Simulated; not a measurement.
# As8, PBE: a self-consistent calculation at fixed positions

Program: an electronic-structure code (development build), plane waves with its own PAW datasets. The cell is strained, with displaced atoms. It was generated, and needn't be a real material.

## Input

Lengths are in Å, energies in eV and positions fractional. Keys for the starting density, mixing and convergence are left out.

```yaml
crystal:
  lattice:
    - [5.872257, 3.278647, 0.069205]
    - [-3.946, 4.499479, 3.416891]
    - [0.044899, -2.189557, 3.390323]
  atoms:
    - { symbol: As, position: [0.113027, 0.169469, 0.514428] }
    - { symbol: As, position: [0.115014, 0.677271, 0.996011] }
    - { symbol: As, position: [0.624698, 0.988279, 0.689626] }
    - { symbol: As, position: [0.659086, 0.395458, 0.261175] }
    - { symbol: As, position: [0.358046, 0.573018, 0.714119] }
    - { symbol: As, position: [0.411621, 0.087379, 0.249463] }
    - { symbol: As, position: [0.874572, 0.371659, 0.007903] }
    - { symbol: As, position: [0.871799, 0.826087, 0.54441] }
kpoints:
  mp_grid: { grid: [3, 3, 5], shift: [0.0, 0.0, 0.5] }
magnetization:
  spin_polarized: false
scf:
  occupations: { method: fermi_dirac }
  lower_state_search: "off"
hamiltonian:
  pseudopotentials: { kind: paw }
  xc: pbe
basis:
  ecutwfc: 420
```

## Result

- Free energy: -38845.1126 eV per cell, -4855.6391 eV per atom (its zero depends on the PAW datasets)
- Energy extrapolated to zero smearing: -38845.0760 eV per cell
- Valence electrons: 120
- k-points at the start of the run: 23
- Spin: not polarised

Electrons near each atom are the smooth valence density's integral over a sphere (radii in Å: As 1.40). The spheres may overlap, only waves up to 11 Å⁻¹ are summed, and the values aren't ionic charges.

| Atom | Electrons |
|---|---|
| As 1 | 13.79 |
| As 2 | 14.10 |
| As 3 | 14.26 |
| As 4 | 14.47 |
| As 5 | 13.79 |
| As 6 | 14.24 |
| As 7 | 14.52 |
| As 8 | 14.05 |

Long-wave Fourier components of the smooth valence density, as its integral over the cell times exp(-iG·r), in electrons:

| h k l | d, Å | Re | Im |
|---|---|---|---|
| 0 1 0 | 6.783 | -0.37 | -5.81 |
| 1 0 0 | 6.426 | 2.38 | 4.85 |
| 1 -1 0 | 5.114 | -12.7 | -5.79 |
| 1 1 0 | 4.316 | -1.75 | 7.93 |
| 0 0 1 | 3.912 | -7.11 | 2.83 |
| 1 0 -1 | 3.768 | 1.60 | -5.75 |
| 1 -1 -1 | 3.461 | -1.00 | -15.0 |
| 0 1 1 | 3.408 | -43.2 | 3.15 |
| 0 2 0 | 3.391 | 5.89 | -4.15 |
| 0 1 -1 | 3.369 | -3.36 | -0.89 |
| 1 -2 0 | 3.232 | 15.5 | -1.67 |
| 2 0 0 | 3.213 | 0.54 | -0.21 |
| 1 1 -1 | 3.148 | 24.8 | -4.32 |
| 2 -1 0 | 3.113 | 15.3 | -5.54 |

This state isn't known to be the ground state.
